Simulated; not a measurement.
# Co2F4CdHgO2, r2SCAN: a self-consistent calculation at fixed positions

Program: an electronic-structure code (development build), plane waves with its own PAW datasets. The cell is a stack of two films. It was generated, and needn't be a real material.

## Input

Lengths are in Å, energies in eV and positions fractional. Keys for the starting density, mixing and convergence are left out.

```yaml
crystal:
  lattice:
    - [5.117855, 0.019893, 0.011904]
    - [0.0444, 3.082042, 0.007699]
    - [0.018328, 0.018941, 8.06487]
  atoms:
    - { symbol: Co, position: [0.726006, 0.408548, 0.190956], spin: 3.0 }
    - { symbol: Co, position: [0.227203, 0.969341, 0.422584], spin: -3.0 }
    - { symbol: F, position: [0.037438, 0.412068, 0.32242] }
    - { symbol: F, position: [0.545027, 0.87894, 0.266977] }
    - { symbol: F, position: [0.436713, 0.424205, 0.052434] }
    - { symbol: F, position: [0.918384, 0.916174, 0.09852] }
    - { symbol: Cd, position: [0.532684, 0.582029, 0.851716] }
    - { symbol: Hg, position: [0.03362, 0.816573, 0.630703] }
    - { symbol: O, position: [0.764985, 0.570857, 0.549138] }
    - { symbol: O, position: [0.329882, 0.111154, 0.706683] }
kpoints:
  mp_grid: { grid: [4, 6, 3], shift: [0.5, 0.5, 0.5] }
magnetization:
  spin_polarized: true
scf:
  occupations: { method: fermi_dirac }
hamiltonian:
  pseudopotentials: { kind: paw }
  xc: r2scan
basis:
  ecutwfc: 500
```

## Result

- Free energy: -36724.6963 eV per cell, -3672.4696 eV per atom (its zero depends on the PAW datasets)
- Energy extrapolated to zero smearing: -36724.6633 eV per cell
- Valence electrons: 114
- k-points at the start of the run: 36
- Spin: collinear
- Total spin moment of the cell: about 0.2 μB

Electrons near each atom are the smooth valence density's integral over a sphere (radii in Å: Co 1.39, F 0.96, Cd 1.40, Hg 1.40, O 0.95). The spheres may overlap, only waves up to 11 Å⁻¹ are summed, and the values aren't ionic charges. The spin moments are the program's own, from other spheres that don't overlap.

| Atom | Electrons | Spin moment, μB |
|---|---|---|
| Co 1 | 17.40 | 2.50 |
| Co 2 | 17.21 | -2.22 |
| F 3 | 6.82 | -0.07 |
| F 4 | 6.83 | 0.05 |
| F 5 | 6.92 | 0.06 |
| F 6 | 6.76 | 0.10 |
| Cd 7 | 19.28 | 0.00 |
| Hg 8 | 20.02 | -0.06 |
| O 9 | 5.80 | -0.09 |
| O 10 | 5.76 | -0.02 |

Long-wave Fourier components of the smooth valence density, as its integral over the cell times exp(-iG·r), in electrons:

| h k l | d, Å | Re | Im |
|---|---|---|---|
| 0 0 1 | 8.065 | -8.72 | -5.59 |
| 1 0 0 | 5.117 | -2.88 | 1.55 |
| 1 0 1 | 4.330 | -14.5 | 14.9 |
| 1 0 -1 | 4.312 | -35.7 | 22.2 |
| 0 0 2 | 4.032 | -11.0 | -7.27 |
| 1 0 2 | 3.174 | 23.3 | -31.6 |
| 1 0 -2 | 3.160 | -8.75 | 8.86 |
| 0 1 0 | 3.082 | -6.22 | 14.1 |
| 0 1 1 | 2.883 | -34.9 | -8.92 |
| 0 1 -1 | 2.874 | -6.59 | -7.83 |
| 0 0 3 | 2.688 | -6.35 | 1.93 |
| 1 1 0 | 2.662 | 18.0 | -19.6 |
| 1 -1 0 | 2.619 | 14.7 | -29.4 |
| 2 0 0 | 2.558 | 7.51 | -9.08 |

This state isn't known to be the ground state.
